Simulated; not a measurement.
# CrKP2S7, a composed functional: a self-consistent calculation at fixed positions

Program: an electronic-structure code (development build), plane waves with its own PAW datasets. The cell is strained, with displaced atoms. It was generated, and needn't be a real material.

## Input

Lengths are in Å, energies in eV and positions fractional. Keys for the starting density, mixing and convergence are left out.

```yaml
crystal:
  lattice:
    - [4.28839, 4.805504, 0.009324]
    - [4.335766, -4.84759, -0.029763]
    - [0.901693, -0.029791, -6.269117]
  atoms:
    - { symbol: Cr, position: [0.498431, 0.508474, 0.001831] }
    - { symbol: K, position: [0.081345, 0.898524, 0.509911] }
    - { symbol: P, position: [0.049845, 0.35308, 0.947944] }
    - { symbol: P, position: [0.656208, 0.948159, 0.063598] }
    - { symbol: S, position: [0.829932, 0.483066, 0.784319] }
    - { symbol: S, position: [0.534321, 0.160563, 0.23506] }
    - { symbol: S, position: [0.512292, 0.865059, 0.818908] }
    - { symbol: S, position: [0.149337, 0.503048, 0.161991] }
    - { symbol: S, position: [0.323314, 0.363682, 0.742358] }
    - { symbol: S, position: [0.619264, 0.67021, 0.292435] }
    - { symbol: S, position: [0.981782, 0.031461, 0.007917] }
kpoints:
  mp_grid: { grid: [3, 3, 3], shift: [0.0, 0.0, 0.0] }
magnetization:
  spin_polarized: false
scf:
  occupations: { method: fermi_dirac, width: 0.0169 }
  lower_state_search: "off"
hamiltonian:
  pseudopotentials: { kind: paw }
  xc: { exchange: { pbe: 0.15, b88: 0.85 }, correlation: lyp }
basis:
  ecutwfc: 420
```

## Result

- Free energy: -12791.3735 eV per cell, -1162.8521 eV per atom (its zero depends on the PAW datasets)
- Energy extrapolated to zero smearing: -12791.3652 eV per cell
- Valence electrons: 75
- k-points at the start of the run: 14
- Spin: not polarised

Electrons near each atom are the smooth valence density's integral over a sphere (radii in Å: Cr 1.40, K 1.40, P 1.39, S 1.32). The spheres may overlap, only waves up to 11 Å⁻¹ are summed, and the values aren't ionic charges.

| Atom | Electrons |
|---|---|
| Cr 1 | 13.45 |
| K 2 | 7.79 |
| P 3 | 5.85 |
| P 4 | 5.54 |
| S 5 | 5.47 |
| S 6 | 5.44 |
| S 7 | 5.51 |
| S 8 | 5.69 |
| S 9 | 5.46 |
| S 10 | 5.35 |
| S 11 | 5.59 |

Long-wave Fourier components of the smooth valence density, as its integral over the cell times exp(-iG·r), in electrons:

| h k l | d, Å | Re | Im |
|---|---|---|---|
| 0 1 0 | 6.420 | -10.0 | 2.02 |
| 1 0 0 | 6.366 | -9.97 | -0.48 |
| 0 0 1 | 6.267 | 21.8 | 0.17 |
| 1 -1 0 | 4.826 | 14.1 | 4.64 |
| 0 1 1 | 4.765 | -11.3 | -8.13 |
| 1 0 1 | 4.714 | -9.32 | 6.93 |
| 1 1 0 | 4.267 | 6.09 | 0.48 |
| 1 0 -1 | 4.253 | -13.3 | 0.42 |
| 0 1 -1 | 4.249 | -14.2 | -2.77 |
| 1 -1 -1 | 3.839 | 5.55 | 12.7 |
| 1 -1 1 | 3.809 | 7.40 | 13.5 |
| 1 1 1 | 3.791 | 7.89 | -1.66 |
| 1 1 -1 | 3.311 | -2.04 | 0.28 |
| 0 2 0 | 3.210 | 17.2 | 7.07 |

This state isn't known to be the ground state.
